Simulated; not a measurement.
# Cs6As2B, r2SCAN: a self-consistent calculation at fixed positions

Program: an electronic-structure code (development build), plane waves with its own PAW datasets. The system is an isolated atom, molecule or cluster in a periodic box.

## Input

Lengths are in Å, energies in eV and positions fractional. Keys for the starting density, mixing and convergence are left out.

```yaml
crystal:
  lattice:
    - [12.219117, 0.0, 0.0]
    - [0.0, 13.903414, 0.0]
    - [0.0, 0.0, 13.771079]
  atoms:
    - { symbol: Cs, position: [0.697973796, 0.304397715, 0.474909372] }
    - { symbol: Cs, position: [0.491417072, 0.421267994, 0.732011299] }
    - { symbol: Cs, position: [0.306567914, 0.265437932, 0.443540184] }
    - { symbol: As, position: [0.473074441, 0.493649129, 0.48682658] }
    - { symbol: As, position: [0.449256525, 0.7150114, 0.650268859] }
    - { symbol: B, position: [0.458965796, 0.604167618, 0.567670981] }
    - { symbol: Cs, position: [0.302026204, 0.460536622, 0.267988701] }
    - { symbol: Cs, position: [0.685812725, 0.500259792, 0.296733427] }
    - { symbol: Cs, position: [0.484031816, 0.734562068, 0.351270207] }
kpoints:
  mp_grid: { grid: [1, 1, 1], shift: [0.0, 0.0, 0.0] }
magnetization:
  spin_polarized: false
scf:
  occupations: { method: fermi_dirac }
  lower_state_search: "off"
hamiltonian:
  pseudopotentials: { kind: paw }
  xc: r2scan
total_charge: 1
basis:
  ecutwfc: 500
```

## Result

- Free energy: -43999.1421 eV per cell, -4888.7936 eV per atom (its zero depends on the PAW datasets)
- Energy extrapolated to zero smearing: -43999.0943 eV per cell
- Valence electrons: 86
- k-points at the start of the run: 1
- Spin: not polarised

Electrons near each atom are the smooth valence density's integral over a sphere (radii in Å: Cs 1.40, As 1.40, B 1.15). The spheres may overlap, only waves up to 11 Å⁻¹ are summed, and the values aren't ionic charges.

| Atom | Electrons |
|---|---|
| Cs 1 | 6.66 |
| Cs 2 | 6.67 |
| Cs 3 | 6.66 |
| As 4 | 14.23 |
| As 5 | 14.04 |
| B 6 | 2.79 |
| Cs 7 | 6.67 |
| Cs 8 | 6.67 |
| Cs 9 | 6.67 |

Long-wave Fourier components of the smooth valence density, as its integral over the cell times exp(-iG·r), in electrons:

| h k l | d, Å | Re | Im |
|---|---|---|---|
| 0 1 0 | 13.903 | -48.5 | 2.16 |
| 0 0 1 | 13.771 | -51.5 | -6.54 |
| 1 0 0 | 12.219 | -59.0 | -9.30 |
| 0 1 1 | 9.784 | 17.6 | 8.34 |
| 0 1 -1 | 9.784 | 35.2 | -6.20 |
| 1 1 0 | 9.178 | 36.9 | -10.2 |
| 1 -1 0 | 9.178 | 30.2 | 15.7 |
| 1 0 1 | 9.140 | 38.3 | -1.25 |
| 1 0 -1 | 9.140 | 34.6 | 10.6 |
| 1 1 1 | 7.637 | -20.9 | 15.5 |
| 1 1 -1 | 7.637 | -27.2 | -1.36 |
| 1 -1 1 | 7.637 | -23.0 | -12.1 |
| 1 -1 -1 | 7.637 | -12.6 | -5.25 |
| 0 2 0 | 6.952 | -0.05 | 6.18 |

This state isn't known to be the ground state.
